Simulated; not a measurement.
# NaBr6YCs2, PBE: a self-consistent calculation at fixed positions

Program: an electronic-structure code (development build), plane waves with its own PAW datasets. The cell is a slab in vacuum. It was generated, and needn't be a real material.

## Input

Lengths are in Å, energies in eV and positions fractional. Keys for the starting density, mixing and convergence are left out.

```yaml
crystal:
  lattice:
    - [7.873198, 0.0, 0.0]
    - [3.830292, 6.582456, 0.0]
    - [0.0, 0.0, 21.95521199]
  atoms:
    - { symbol: Na, position: [0.546304, 0.560225, 0.38715181] }
    - { symbol: Br, position: [0.05379, 0.541429, 0.60792515] }
    - { symbol: Br, position: [0.526194, 0.050545, 0.60845382] }
    - { symbol: Br, position: [0.372016, 0.890667, 0.45831853] }
    - { symbol: Br, position: [0.900839, 0.371519, 0.46042179] }
    - { symbol: Br, position: [0.380044, 0.372635, 0.46805995] }
    - { symbol: Br, position: [0.050911, 0.046982, 0.60751725] }
    - { symbol: "Y", position: [0.226867, 0.187515, 0.53925551] }
    - { symbol: Cs, position: [0.523897, 0.569896, 0.61284819] }
    - { symbol: Cs, position: [0.897238, 0.863096, 0.45408383] }
kpoints:
  mp_grid: { grid: [3, 3, 1], shift: [0.0, 0.5, 0.0] }
magnetization:
  spin_polarized: false
scf:
  occupations: { method: fermi_dirac }
  lower_state_search: "off"
hamiltonian:
  pseudopotentials: { kind: paw }
  xc: pbe
efield:
  axis: 3
  dipole_correction: true
basis:
  ecutwfc: 420
```

## Result

- Free energy: -33392.1466 eV per cell, -3339.2147 eV per atom (its zero depends on the PAW datasets)
- Energy extrapolated to zero smearing: -33392.1464 eV per cell
- Valence electrons: 80
- k-points at the start of the run: 5
- Spin: not polarised

Electrons near each atom are the smooth valence density's integral over a sphere (radii in Å: Na 1.40, Br 1.40, Y 1.40, Cs 1.40). The spheres may overlap, only waves up to 11 Å⁻¹ are summed, and the values aren't ionic charges.

| Atom | Electrons |
|---|---|
| Na 1 | 8.21 |
| Br 2 | 6.09 |
| Br 3 | 6.15 |
| Br 4 | 6.17 |
| Br 5 | 6.12 |
| Br 6 | 6.13 |
| Br 7 | 6.13 |
| Y 8 | 9.01 |
| Cs 9 | 6.67 |
| Cs 10 | 6.67 |

Long-wave Fourier components of the smooth valence density, as its integral over the cell times exp(-iG·r), in electrons:

| h k l | d, Å | Re | Im |
|---|---|---|---|
| 0 0 1 | 21.955 | -68.6 | 8.39 |
| 0 0 2 | 10.978 | 40.4 | -10.3 |
| 0 0 3 | 7.318 | -9.19 | 4.20 |
| 1 0 0 | 6.805 | -5.82 | -9.39 |
| 1 1 0 | 6.709 | -1.99 | -9.78 |
| 0 1 0 | 6.582 | -3.86 | -4.21 |
| 1 0 1 | 6.500 | 8.63 | 12.7 |
| 1 0 -1 | 6.500 | -1.05 | 5.56 |
| 1 1 1 | 6.416 | 1.91 | 2.62 |
| 1 1 -1 | 6.416 | 4.55 | 13.6 |
| 0 1 1 | 6.305 | 5.91 | 9.50 |
| 0 1 -1 | 6.305 | -1.63 | 0.31 |
| 1 0 2 | 5.784 | -6.92 | -13.9 |
| 1 0 -2 | 5.784 | 9.09 | -2.89 |

This state isn't known to be the ground state.
